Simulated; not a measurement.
# Mg2Mo2N4, r2SCAN with spin-orbit coupling: a self-consistent calculation at fixed positions

Program: an electronic-structure code (development build), plane waves with its own PAW datasets. The cell is strained, with displaced atoms. It was generated, and needn't be a real material.

## Input

Lengths are in Å, energies in eV and positions fractional. Keys for the starting density, mixing and convergence are left out.

```yaml
crystal:
  lattice:
    - [2.85447, 0.073702, -0.014297]
    - [-1.363402, 2.52137, 0.054986]
    - [-0.051819, 0.200212, 10.742806]
  atoms:
    - { symbol: Mg, position: [0.991083, 0.987652, 0.005094] }
    - { symbol: Mg, position: [0.014533, 0.011272, 0.501574] }
    - { symbol: Mo, position: [0.296268, 0.637053, 0.748202], spin: 2, spin_axis: [-0.00482, 0.01863, 0.99981] }
    - { symbol: Mo, position: [0.6475, 0.316949, 0.245298], spin: 2, spin_axis: [-0.00482, 0.01863, 0.99981] }
    - { symbol: "N", position: [0.335572, 0.682779, 0.138321] }
    - { symbol: "N", position: [0.647737, 0.329391, 0.638736] }
    - { symbol: "N", position: [0.34032, 0.692304, 0.370777] }
    - { symbol: "N", position: [0.671596, 0.375454, 0.858687] }
kpoints:
  mp_grid: { grid: [7, 7, 2], shift: [0.0, 0.5, 0.0] }
magnetization:
  noncollinear: true
  spin_orbit: true
scf:
  occupations: { method: fermi_dirac, width: 0.0571 }
hamiltonian:
  pseudopotentials: { kind: paw_fr }
  xc: r2scan
basis:
  ecutwfc: 500
```

## Result

- Free energy: -15322.4911 eV per cell, -1915.3114 eV per atom (its zero depends on the PAW datasets)
- Energy extrapolated to zero smearing: -15322.4899 eV per cell
- Valence electrons: 68
- k-points at the start of the run: 98
- Spin: spinor wavefunctions, with every site's spin moment under 0.01 μB

Electrons near each atom are the smooth valence density's integral over a sphere (radii in Å: Mg 1.40, Mo 1.40, N 1.02). The spheres may overlap, only waves up to 11 Å⁻¹ are summed, and the values aren't ionic charges.

| Atom | Electrons |
|---|---|
| Mg 1 | 9.43 |
| Mg 2 | 9.50 |
| Mo 3 | 13.62 |
| Mo 4 | 13.38 |
| N 5 | 5.20 |
| N 6 | 5.16 |
| N 7 | 5.03 |
| N 8 | 5.16 |

Long-wave Fourier components of the smooth valence density, as the integral over the cell of the density times exp(-iG·r), in electrons:

| h k l | d, Å | Re | Im |
|---|---|---|---|
| 0 0 1 | 10.737 | -0.05 | 0.06 |
| 0 0 2 | 5.368 | -7.94 | -1.60 |
| 0 0 3 | 3.579 | -1.01 | -1.29 |
| 0 0 4 | 2.684 | 14.9 | 0.49 |
| 0 1 0 | 2.554 | 0.56 | -0.11 |
| 1 0 0 | 2.546 | 1.17 | -1.29 |
| 0 1 1 | 2.506 | -3.27 | -1.72 |
| 1 0 1 | 2.482 | 3.66 | 3.00 |
| 1 0 -1 | 2.472 | -3.08 | -0.27 |
| 0 1 -1 | 2.464 | 2.19 | 3.60 |
| 1 -1 0 | 2.438 | 1.49 | -1.19 |
| 1 -1 -1 | 2.391 | 2.97 | -0.76 |
| 1 -1 1 | 2.363 | -2.35 | 0.12 |
| 0 1 2 | 2.341 | 18.6 | 0.39 |

This state isn't known to be the ground state.
